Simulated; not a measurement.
# CoS4Mg2, r2SCAN: a self-consistent calculation at fixed positions

Program: an electronic-structure code (development build), plane waves with its own PAW datasets. The cell is a known structure type with other elements put in, at an estimated volume. It was generated, and needn't be a real material.

## Input

Lengths are in Å, energies in eV and positions fractional. Keys for the starting density, mixing and convergence are left out.

```yaml
crystal:
  lattice:
    - [0.0, 3.242977, 0.0]
    - [3.656321, -1.621489, 5.108525]
    - [2.821222, 0.0, -5.108525]
  atoms:
    - { symbol: Co, position: [0.0, 0.0, 0.0] }
    - { symbol: S, position: [0.3622, 0.7244, 0.0228] }
    - { symbol: S, position: [0.6378, 0.2756, 0.9772] }
    - { symbol: S, position: [0.1045, 0.209, 0.4411] }
    - { symbol: S, position: [0.8955, 0.791, 0.5589] }
    - { symbol: Mg, position: [0.2569, 0.5138, 0.3095] }
    - { symbol: Mg, position: [0.7431, 0.4862, 0.6905] }
kpoints:
  mp_grid: { grid: [6, 3, 4], shift: [0.5, 0.0, 0.0] }
magnetization:
  spin_polarized: false
scf:
  occupations: { method: fermi_dirac }
  lower_state_search: "off"
hamiltonian:
  pseudopotentials: { kind: paw }
  xc: r2scan
basis:
  ecutwfc: 500
```

## Result

- Free energy: -12612.0737 eV per cell, -1801.7248 eV per atom (its zero depends on the PAW datasets)
- Energy extrapolated to zero smearing: -12612.0086 eV per cell
- Valence electrons: 61
- k-points at the start of the run: 36
- Spin: not polarised

Electrons near each atom are the smooth valence density's integral over a sphere (radii in Å: Co 1.39, S 1.32, Mg 1.40). The spheres may overlap, only waves up to 11 Å⁻¹ are summed, and the values aren't ionic charges.

| Atom | Electrons |
|---|---|
| Co 1 | 16.70 |
| S 2 | 5.43 |
| S 3 | 5.43 |
| S 4 | 5.45 |
| S 5 | 5.45 |
| Mg 6 | 9.57 |
| Mg 7 | 9.57 |

Long-wave Fourier components of the smooth valence density, as its integral over the cell times exp(-iG·r), in electrons:

| h k l | d, Å | Re | Im |
|---|---|---|---|
| 0 1 0 | 5.670 | -1.18 | 0.00 |
| 0 0 1 | 5.267 | 9.24 | 0.00 |
| 0 1 -1 | 5.109 | 18.2 | 0.00 |
| 0 1 1 | 3.228 | 15.9 | 0.00 |
| 0 2 -1 | 3.119 | 10.3 | 0.00 |
| 1 0 0 | 3.118 | 12.9 | 0.00 |
| 1 -1 0 | 3.118 | 12.9 | 0.00 |
| 0 1 -2 | 2.916 | 18.9 | 0.00 |
| 0 2 0 | 2.835 | 17.0 | 0.00 |
| 1 0 -1 | 2.834 | 20.3 | 0.00 |
| 1 -1 1 | 2.834 | 20.3 | 0.00 |
| 0 0 2 | 2.634 | 8.74 | 0.00 |
| 0 2 -2 | 2.554 | -6.34 | 0.00 |
| 1 0 1 | 2.554 | -7.03 | 0.00 |

This state isn't known to be the ground state.
